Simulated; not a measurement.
# Li4Ti4O12, PBE +U: a self-consistent calculation at fixed positions

Program: an electronic-structure code (development build), plane waves with its own PAW datasets. The cell is a known structure type with other elements put in, at an estimated volume. It was generated, and needn't be a real material.

## Input

Lengths are in Å, energies in eV and positions fractional. Keys for the starting density, mixing and convergence are left out.

```yaml
crystal:
  lattice:
    - [4.93888294, 8.55438423, 0.0]
    - [-2.46944147, 4.27719211, 0.0]
    - [0.0, -2.85146141, 4.81730282]
  atoms:
    - { symbol: Li, position: [0.1785, 0.357, 0.071] }
    - { symbol: Li, position: [0.6785, 0.357, 0.071] }
    - { symbol: Li, position: [0.3215, 0.643, 0.929] }
    - { symbol: Li, position: [0.8215, 0.643, 0.929] }
    - { symbol: Ti, position: [0.0747, 0.1494, 0.4482], spin: 1.0 }
    - { symbol: Ti, position: [0.5747, 0.1494, 0.4482], spin: 1.0 }
    - { symbol: Ti, position: [0.4253, 0.8506, 0.5518], spin: 1.0 }
    - { symbol: Ti, position: [0.9253, 0.8506, 0.5518], spin: 1.0 }
    - { symbol: O, position: [0.2725, 0.981, 0.717] }
    - { symbol: O, position: [0.7725, 0.981, 0.717] }
    - { symbol: O, position: [0.0955, 0.545, 0.717] }
    - { symbol: O, position: [0.5955, 0.545, 0.717] }
    - { symbol: O, position: [0.4905, 0.191, 0.717] }
    - { symbol: O, position: [0.9905, 0.191, 0.717] }
    - { symbol: O, position: [0.2275, 0.019, 0.283] }
    - { symbol: O, position: [0.7275, 0.019, 0.283] }
    - { symbol: O, position: [0.4045, 0.455, 0.283] }
    - { symbol: O, position: [0.9045, 0.455, 0.283] }
    - { symbol: O, position: [0.0095, 0.809, 0.283] }
    - { symbol: O, position: [0.5095, 0.809, 0.283] }
kpoints:
  mp_grid: { grid: [3, 5, 4], shift: [0.0, 0.5, 0.0] }
magnetization:
  spin_polarized: true
scf:
  occupations: { method: fermi_dirac }
hamiltonian:
  pseudopotentials: { kind: paw }
  xc: pbe
  hubbard:
    projectors: all-electron-ortho-atomic
    sites: [{ species: Ti, l: d, u_eff: 1.84 }]
basis:
  ecutwfc: 420
```

## Result

- Free energy: -17632.0895 eV per cell, -881.6045 eV per atom (its zero depends on the PAW datasets)
- Energy extrapolated to zero smearing: -17631.8765 eV per cell
- Valence electrons: 132
- k-points at the start of the run: 31
- Spin: collinear
- Total spin moment of the cell: about -3.7 μB

Electrons near each atom are the smooth valence density's integral over a sphere (radii in Å: Li 1.40, Ti 1.40, O 0.95). The spheres may overlap, only waves up to 11 Å⁻¹ are summed, and the values aren't ionic charges. The spin moments are the program's own, from other spheres that don't overlap.

| Atom | Electrons | Spin moment, μB |
|---|---|---|
| Li 1 | 2.88 | 0.00 |
| Li 2 | 2.88 | 0.00 |
| Li 3 | 2.88 | 0.00 |
| Li 4 | 2.88 | 0.00 |
| Ti 5 | 13.09 | 0.02 |
| Ti 6 | 13.09 | 0.02 |
| Ti 7 | 13.09 | 0.02 |
| Ti 8 | 13.09 | 0.02 |
| O 9 | 5.74 | -0.27 |
| O 10 | 5.74 | -0.27 |
| O 11 | 5.74 | -0.27 |
| O 12 | 5.74 | -0.27 |
| O 13 | 5.74 | -0.27 |
| O 14 | 5.74 | -0.27 |
| O 15 | 5.74 | -0.27 |
| O 16 | 5.74 | -0.27 |
| O 17 | 5.74 | -0.27 |
| O 18 | 5.74 | -0.27 |
| O 19 | 5.74 | -0.27 |
| O 20 | 5.74 | -0.27 |

Long-wave Fourier components of the smooth valence density, as its integral over the cell times exp(-iG·r), in electrons:

| h k l | d, Å | Re | Im |
|---|---|---|---|
| 0 0 1 | 4.817 | -40.7 | 0.00 |
| 2 0 0 | 4.101 | 23.5 | 0.00 |
| 0 1 0 | 4.101 | 23.5 | 0.00 |
| 2 1 -1 | 4.101 | 23.5 | 0.00 |
| 2 0 -1 | 3.681 | -23.8 | 0.00 |
| 0 1 -1 | 3.681 | -23.8 | 0.00 |
| 2 1 0 | 3.681 | -23.8 | 0.00 |
| 2 0 1 | 2.760 | -20.9 | 0.00 |
| 0 1 1 | 2.760 | -20.9 | 0.00 |
| 2 1 -2 | 2.760 | -20.9 | 0.00 |
| 2 -1 0 | 2.469 | 11.1 | 0.00 |
| 4 1 -1 | 2.469 | 11.1 | 0.00 |
| 2 2 -1 | 2.469 | 11.1 | 0.00 |
| 0 0 2 | 2.409 | -18.1 | 0.00 |

This state isn't known to be the ground state.
